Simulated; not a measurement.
# KCdN3O6Si, a composed functional: a self-consistent calculation at fixed positions

Program: an electronic-structure code (development build), plane waves with its own PAW datasets. The cell is a crystal's, with a point defect. It was generated, and needn't be a real material.

## Input

Lengths are in Å, energies in eV and positions fractional. Keys for the starting density, mixing and convergence are left out.

```yaml
crystal:
  lattice:
    - [5.638657, -0.06864, -0.018557]
    - [-0.06864, 5.573213, -0.095289]
    - [-0.018557, -0.095289, 5.609456]
  atoms:
    - { symbol: K, position: [0.030449, 0.993998, 0.005081] }
    - { symbol: Cd, position: [0.504058, 0.461747, 0.520213] }
    - { symbol: "N", position: [0.982672, 0.515136, 0.509469] }
    - { symbol: "N", position: [0.507995, 0.025579, 0.487722] }
    - { symbol: "N", position: [0.513833, 0.492993, 0.991708] }
    - { symbol: O, position: [0.006812, 0.247109, 0.530716] }
    - { symbol: O, position: [0.981236, 0.777596, 0.507522] }
    - { symbol: O, position: [0.489873, 0.024593, 0.265967] }
    - { symbol: O, position: [0.524338, 0.01089, 0.772719] }
    - { symbol: O, position: [0.23586, 0.497302, 0.015166] }
    - { symbol: O, position: [0.77143, 0.490947, 0.980956] }
    - { symbol: Si, position: [0.507741, 0.771449, 0.08035] }
kpoints:
  mp_grid: { grid: [3, 3, 3], shift: [0.0, 0.0, 0.0] }
magnetization:
  spin_polarized: false
scf:
  occupations: { method: fermi_dirac, width: 0.1401 }
  lower_state_search: "off"
hamiltonian:
  pseudopotentials: { kind: paw }
  xc:
    exchange: { pbe: { weight: 1.0, kappa: 0.669, mu: 0.1578 } }
    correlation: lyp
basis:
  ecutwfc: 420
```

## Result

- Free energy: -14839.4613 eV per cell, -1236.6218 eV per atom (its zero depends on the PAW datasets)
- Energy extrapolated to zero smearing: -14839.0929 eV per cell
- Valence electrons: 84
- k-points at the start of the run: 14
- Spin: not polarised

Electrons near each atom are the smooth valence density's integral over a sphere (radii in Å: K 1.40, Cd 1.40, N 1.02, O 0.95, Si 1.40). The spheres may overlap, only waves up to 11 Å⁻¹ are summed, and the values aren't ionic charges.

| Atom | Electrons |
|---|---|
| K 1 | 7.82 |
| Cd 2 | 18.53 |
| N 3 | 4.74 |
| N 4 | 5.33 |
| N 5 | 5.22 |
| O 6 | 5.40 |
| O 7 | 5.46 |
| O 8 | 6.04 |
| O 9 | 5.41 |
| O 10 | 5.46 |
| O 11 | 5.55 |
| Si 12 | 4.73 |

Long-wave Fourier components of the smooth valence density, as its integral over the cell times exp(-iG·r), in electrons:

| h k l | d, Å | Re | Im |
|---|---|---|---|
| 1 0 0 | 5.637 | -16.0 | 1.16 |
| 0 0 1 | 5.607 | -11.7 | 2.47 |
| 0 1 0 | 5.569 | -12.9 | -3.59 |
| 0 1 -1 | 4.021 | 5.24 | 7.92 |
| 1 -1 0 | 4.012 | 7.93 | -5.77 |
| 1 0 -1 | 3.990 | 9.56 | -2.26 |
| 1 0 1 | 3.961 | 5.11 | -1.92 |
| 1 1 0 | 3.914 | 6.77 | 2.72 |
| 0 1 1 | 3.885 | 8.22 | 2.37 |
| 1 -1 1 | 3.293 | -1.45 | 6.09 |
| 1 1 -1 | 3.254 | 0.07 | -7.55 |
| 1 -1 -1 | 3.233 | -1.40 | 2.61 |
| 1 1 1 | 3.167 | 0.30 | -3.60 |
| 2 0 0 | 2.819 | 34.9 | -2.43 |

This state isn't known to be the ground state.
